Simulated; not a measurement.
# ErV2O8K3, PBE: a self-consistent calculation at fixed positions

Program: an electronic-structure code (development build), plane waves with its own PAW datasets. The cell is strained, with displaced atoms. It was generated, and needn't be a real material.

## Input

Lengths are in Å, energies in eV and positions fractional. Keys for the starting density, mixing and convergence are left out.

```yaml
crystal:
  lattice:
    - [5.95571156, -0.11182172, 0.05747243]
    - [-3.0746963, 5.12594807, -0.04259895]
    - [0.07432084, -0.02069993, 7.55663233]
  atoms:
    - { symbol: Er, position: [0.00263823, 0.98683132, 0.50388459] }
    - { symbol: V, position: [0.65656906, 0.33282844, 0.74834432] }
    - { symbol: V, position: [0.33301134, 0.67412102, 0.25721775] }
    - { symbol: O, position: [0.66292001, 0.33201853, 0.94744502] }
    - { symbol: O, position: [0.33443124, 0.66693834, 0.04162449] }
    - { symbol: O, position: [0.33441625, 0.16299585, 0.66422321] }
    - { symbol: O, position: [0.82558843, 0.17589613, 0.67326732] }
    - { symbol: O, position: [0.81672687, 0.63828523, 0.66856349] }
    - { symbol: O, position: [0.15527294, 0.33961814, 0.31622071] }
    - { symbol: O, position: [0.17227033, 0.82150338, 0.33704748] }
    - { symbol: O, position: [0.6470439, 0.80846176, 0.31968002] }
    - { symbol: K, position: [0.65096882, 0.33929856, 0.30379896] }
    - { symbol: K, position: [0.34035208, 0.6773207, 0.69777293] }
    - { symbol: K, position: [0.98244751, 0.99018584, 0.00041192] }
kpoints:
  mp_grid: { grid: [4, 4, 3], shift: [0.5, 0.0, 0.0] }
magnetization:
  spin_polarized: false
scf:
  occupations: { method: fermi_dirac }
  lower_state_search: "off"
hamiltonian:
  pseudopotentials: { kind: paw }
  xc: pbe
basis:
  ecutwfc: 420
```

## Result

- Free energy: -27077.5391 eV per cell, -1934.1099 eV per atom (its zero depends on the PAW datasets)
- Energy extrapolated to zero smearing: -27077.1966 eV per cell
- Valence electrons: 123
- k-points at the start of the run: 24
- Spin: not polarised

Electrons near each atom are the smooth valence density's integral over a sphere (radii in Å: Er 1.40, V 1.40, O 0.95, K 1.40). The spheres may overlap, only waves up to 11 Å⁻¹ are summed, and the values aren't ionic charges.

| Atom | Electrons |
|---|---|
| Er 1 | 20.25 |
| V 2 | 15.63 |
| V 3 | 15.23 |
| O 4 | 5.91 |
| O 5 | 5.73 |
| O 6 | 5.76 |
| O 7 | 5.69 |
| O 8 | 5.81 |
| O 9 | 5.70 |
| O 10 | 5.78 |
| O 11 | 5.77 |
| K 12 | 7.85 |
| K 13 | 7.86 |
| K 14 | 7.80 |

Long-wave Fourier components of the smooth valence density, as its integral over the cell times exp(-iG·r), in electrons:

| h k l | d, Å | Re | Im |
|---|---|---|---|
| 0 0 1 | 7.556 | -23.3 | 0.55 |
| 1 -1 0 | 5.219 | 6.70 | -2.59 |
| 0 1 0 | 5.067 | 6.04 | 2.50 |
| 1 0 0 | 5.050 | 4.98 | -0.06 |
| 1 -1 1 | 4.334 | 3.47 | 3.05 |
| 1 -1 -1 | 4.255 | -33.3 | 3.29 |
| 1 0 1 | 4.226 | -33.4 | 1.04 |
| 0 1 -1 | 4.218 | -33.6 | -2.31 |
| 0 1 1 | 4.199 | 3.27 | -0.64 |
| 1 0 -1 | 4.171 | 2.72 | 1.65 |
| 0 0 2 | 3.778 | -14.4 | -0.37 |
| 1 -1 2 | 3.089 | 28.2 | -3.37 |
| 1 0 2 | 3.045 | 25.1 | -1.23 |
| 0 1 -2 | 3.036 | 25.2 | 3.37 |

This state isn't known to be the ground state.
